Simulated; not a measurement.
# Pd4NiB2S7, a composed functional: a self-consistent calculation at fixed positions

Program: an electronic-structure code (development build), plane waves with its own PAW datasets. The cell is a known structure type with other elements put in, at an estimated volume. It was generated, and needn't be a real material.

## Input

Lengths are in Å, energies in eV and positions fractional. Keys for the starting density, mixing and convergence are left out.

```yaml
crystal:
  lattice:
    - [0.0, 5.228398, 0.0]
    - [5.683534, -2.614199, 0.0]
    - [1.218149, 0.0, -7.942107]
  atoms:
    - { symbol: Pd, position: [0.716, 0.42, 0.8605] }
    - { symbol: Pd, position: [0.296, 0.58, 0.1395] }
    - { symbol: Ni, position: [0.0, 0.0, 0.0] }
    - { symbol: Pd, position: [0.1599, 0.2818, 0.564] }
    - { symbol: Pd, position: [0.8781, 0.7182, 0.436] }
    - { symbol: B, position: [0.4205, 0.851, 0.7157] }
    - { symbol: B, position: [0.5695, 0.149, 0.2843] }
    - { symbol: S, position: [0.0621, 0.5722, 0.6503] }
    - { symbol: S, position: [0.4899, 0.4278, 0.3497] }
    - { symbol: S, position: [0.3257, 0.1254, 0.7826] }
    - { symbol: S, position: [0.2003, 0.8746, 0.2174] }
    - { symbol: S, position: [0.605, 0.724, 0.9107] }
    - { symbol: S, position: [0.881, 0.276, 0.0893] }
    - { symbol: S, position: [0.721, 0.0, 0.5] }
kpoints:
  mp_grid: { grid: [4, 3, 3], shift: [0.5, 0.5, 0.0] }
magnetization:
  spin_polarized: false
scf:
  occupations: { method: cold, width: 0.239 }
  lower_state_search: "off"
hamiltonian:
  pseudopotentials: { kind: paw }
  xc:
    exchange: { pbe: { weight: 1.0, kappa: 0.844, mu: 0.172 } }
    correlation: lyp
basis:
  ecutwfc: 420
```

## Result

- Free energy: -40122.9915 eV per cell, -2865.9280 eV per atom (its zero depends on the PAW datasets)
- Energy extrapolated to zero smearing: -40123.0022 eV per cell
- Valence electrons: 138
- k-points at the start of the run: 18
- Spin: not polarised

Electrons near each atom are the smooth valence density's integral over a sphere (radii in Å: Pd 1.40, Ni 1.38, B 1.15, S 1.32). The spheres may overlap, only waves up to 11 Å⁻¹ are summed, and the values aren't ionic charges.

| Atom | Electrons |
|---|---|
| Pd 1 | 17.67 |
| Pd 2 | 17.67 |
| Ni 3 | 17.80 |
| Pd 4 | 17.67 |
| Pd 5 | 17.67 |
| B 6 | 2.61 |
| B 7 | 2.61 |
| S 8 | 5.68 |
| S 9 | 5.69 |
| S 10 | 5.61 |
| S 11 | 5.61 |
| S 12 | 5.60 |
| S 13 | 5.60 |
| S 14 | 5.46 |

Long-wave Fourier components of the smooth valence density, as its integral over the cell times exp(-iG·r), in electrons:

| h k l | d, Å | Re | Im |
|---|---|---|---|
| 0 0 1 | 7.942 | 6.27 | 0.00 |
| 0 1 0 | 5.618 | -13.2 | 0.00 |
| 0 1 1 | 4.954 | 22.2 | 0.00 |
| 1 0 0 | 4.740 | 21.5 | -2.14 |
| 1 -1 0 | 4.740 | 21.5 | -2.14 |
| 0 1 -1 | 4.290 | -12.6 | 0.00 |
| 1 0 1 | 4.190 | -14.2 | 1.98 |
| 1 -1 -1 | 4.190 | -14.2 | 1.98 |
| 0 0 2 | 3.971 | 23.9 | 0.00 |
| 1 0 -1 | 3.960 | 5.78 | 2.30 |
| 1 -1 1 | 3.960 | 5.78 | 2.30 |
| 0 1 2 | 3.503 | 7.57 | 0.00 |
| 1 0 2 | 3.145 | -9.97 | 0.85 |
| 1 -1 -2 | 3.145 | -9.97 | 0.85 |

This state isn't known to be the ground state.
